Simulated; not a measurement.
# Mo2As6, PBE: a self-consistent calculation at fixed positions

Program: an electronic-structure code (development build), plane waves with its own PAW datasets. The cell is disordered. It was generated, and needn't be a real material.

## Input

Lengths are in Å, energies in eV and positions fractional. Keys for the starting density, mixing and convergence are left out.

```yaml
crystal:
  lattice:
    - [4.891724, 0.621577, 0.717626]
    - [0.889055, 5.837425, -0.191248]
    - [0.759624, -0.8881, 5.763424]
  atoms:
    - { symbol: Mo, position: [0.913732, 0.933463, 0.071724] }
    - { symbol: Mo, position: [0.132843, 0.318448, 0.304607] }
    - { symbol: As, position: [0.403569, 0.840708, 0.315395] }
    - { symbol: As, position: [0.796963, 0.751761, 0.649114] }
    - { symbol: As, position: [0.124099, 0.300333, 0.822252] }
    - { symbol: As, position: [0.669366, 0.173546, 0.560197] }
    - { symbol: As, position: [0.341691, 0.61631, 0.656003] }
    - { symbol: As, position: [0.55675, 0.446804, 0.983162] }
kpoints:
  mp_grid: { grid: [4, 3, 3], shift: [0.0, 0.5, 0.0] }
magnetization:
  spin_polarized: false
scf:
  occupations: { method: fermi_dirac }
  lower_state_search: "off"
hamiltonian:
  pseudopotentials: { kind: paw }
  xc: pbe
basis:
  ecutwfc: 420
```

## Result

- Free energy: -39043.3890 eV per cell, -4880.4236 eV per atom (its zero depends on the PAW datasets)
- Energy extrapolated to zero smearing: -39043.2558 eV per cell
- Valence electrons: 118
- k-points at the start of the run: 19
- Spin: not polarised

Electrons near each atom are the smooth valence density's integral over a sphere (radii in Å: Mo 1.40, As 1.40). The spheres may overlap, only waves up to 11 Å⁻¹ are summed, and the values aren't ionic charges.

| Atom | Electrons |
|---|---|
| Mo 1 | 12.27 |
| Mo 2 | 12.31 |
| As 3 | 13.99 |
| As 4 | 14.07 |
| As 5 | 14.04 |
| As 6 | 14.15 |
| As 7 | 14.25 |
| As 8 | 14.08 |

Long-wave Fourier components of the smooth valence density, as its integral over the cell times exp(-iG·r), in electrons:

| h k l | d, Å | Re | Im |
|---|---|---|---|
| 0 0 1 | 5.523 | -7.13 | 11.5 |
| 0 1 0 | 5.522 | -7.11 | -1.30 |
| 1 0 0 | 4.571 | -5.86 | -1.52 |
| 0 1 -1 | 4.492 | -6.54 | 8.23 |
| 1 1 0 | 4.255 | 4.62 | 4.19 |
| 1 0 1 | 4.214 | 0.26 | 0.05 |
| 1 1 1 | 3.542 | -4.79 | -2.33 |
| 0 1 1 | 3.501 | -5.02 | -21.9 |
| 1 1 -1 | 3.222 | 20.6 | -2.95 |
| 1 -1 1 | 3.186 | 22.1 | 0.71 |
| 1 0 -1 | 3.087 | 14.3 | -2.23 |
| 1 -1 0 | 3.071 | 11.9 | 21.7 |
| 1 2 0 | 2.793 | -2.16 | 9.78 |
| 1 0 2 | 2.770 | 12.0 | 24.9 |

This state isn't known to be the ground state.
